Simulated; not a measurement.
# Fe4Se7, PBE: a self-consistent calculation at fixed positions

Program: an electronic-structure code (development build), plane waves with its own PAW datasets. The cell is a crystal's, with a point defect. It was generated, and needn't be a real material.

## Input

Lengths are in Å, energies in eV and positions fractional. Keys for the starting density, mixing and convergence are left out.

```yaml
crystal:
  lattice:
    - [7.169103, -0.150656, -0.02448]
    - [-0.104508, 4.903237, -0.041666]
    - [-0.019907, -0.048844, 5.816402]
  atoms:
    - { symbol: Fe, position: [0.980565, 0.986305, 0.969086] }
    - { symbol: Fe, position: [0.477052, 0.061484, 0.976774] }
    - { symbol: Fe, position: [0.25603, 0.521392, 0.515829] }
    - { symbol: Fe, position: [0.729623, 0.506634, 0.487304] }
    - { symbol: Se, position: [0.98564, 0.182495, 0.337909] }
    - { symbol: Se, position: [0.527564, 0.250927, 0.377339] }
    - { symbol: Se, position: [0.26504, 0.276356, 0.830441] }
    - { symbol: Se, position: [0.747049, 0.264096, 0.853677] }
    - { symbol: Se, position: [0.530211, 0.764217, 0.65094] }
    - { symbol: Se, position: [0.260081, 0.769632, 0.115778] }
    - { symbol: Se, position: [0.751593, 0.760011, 0.148355] }
kpoints:
  mp_grid: { grid: [3, 4, 3], shift: [0.5, 0.0, 0.0] }
magnetization:
  spin_polarized: false
scf:
  occupations: { method: fermi_dirac }
  lower_state_search: "off"
hamiltonian:
  pseudopotentials: { kind: paw }
  xc: pbe
basis:
  ecutwfc: 420
```

## Result

- Free energy: -56203.3900 eV per cell, -5109.3991 eV per atom (its zero depends on the PAW datasets)
- Energy extrapolated to zero smearing: -56203.2442 eV per cell
- Valence electrons: 176
- k-points at the start of the run: 19
- Spin: not polarised

Electrons near each atom are the smooth valence density's integral over a sphere (radii in Å: Fe 1.40, Se 1.40). The spheres may overlap, only waves up to 11 Å⁻¹ are summed, and the values aren't ionic charges.

| Atom | Electrons |
|---|---|
| Fe 1 | 15.99 |
| Fe 2 | 16.51 |
| Fe 3 | 15.73 |
| Fe 4 | 16.58 |
| Se 5 | 14.94 |
| Se 6 | 15.45 |
| Se 7 | 15.38 |
| Se 8 | 15.18 |
| Se 9 | 15.24 |
| Se 10 | 15.09 |
| Se 11 | 15.13 |

Long-wave Fourier components of the smooth valence density, as its integral over the cell times exp(-iG·r), in electrons:

| h k l | d, Å | Re | Im |
|---|---|---|---|
| 1 0 0 | 7.164 | -19.2 | 6.28 |
| 0 0 1 | 5.816 | 8.36 | -2.46 |
| 0 1 0 | 4.899 | 4.88 | -14.0 |
| 1 0 -1 | 4.532 | 5.11 | 8.58 |
| 1 0 1 | 4.499 | 16.7 | -17.1 |
| 1 -1 0 | 4.127 | 6.19 | 5.59 |
| 1 1 0 | 3.966 | 8.70 | -4.15 |
| 0 1 -1 | 3.779 | 35.5 | 8.48 |
| 0 1 1 | 3.716 | 56.5 | 1.13 |
| 2 0 0 | 3.582 | -13.9 | 1.64 |
| 1 -1 1 | 3.382 | -13.1 | -11.7 |
| 1 -1 -1 | 3.349 | 5.21 | -9.48 |
| 1 1 -1 | 3.305 | -5.24 | 16.0 |
| 1 1 1 | 3.250 | -0.06 | 1.91 |

This state isn't known to be the ground state.
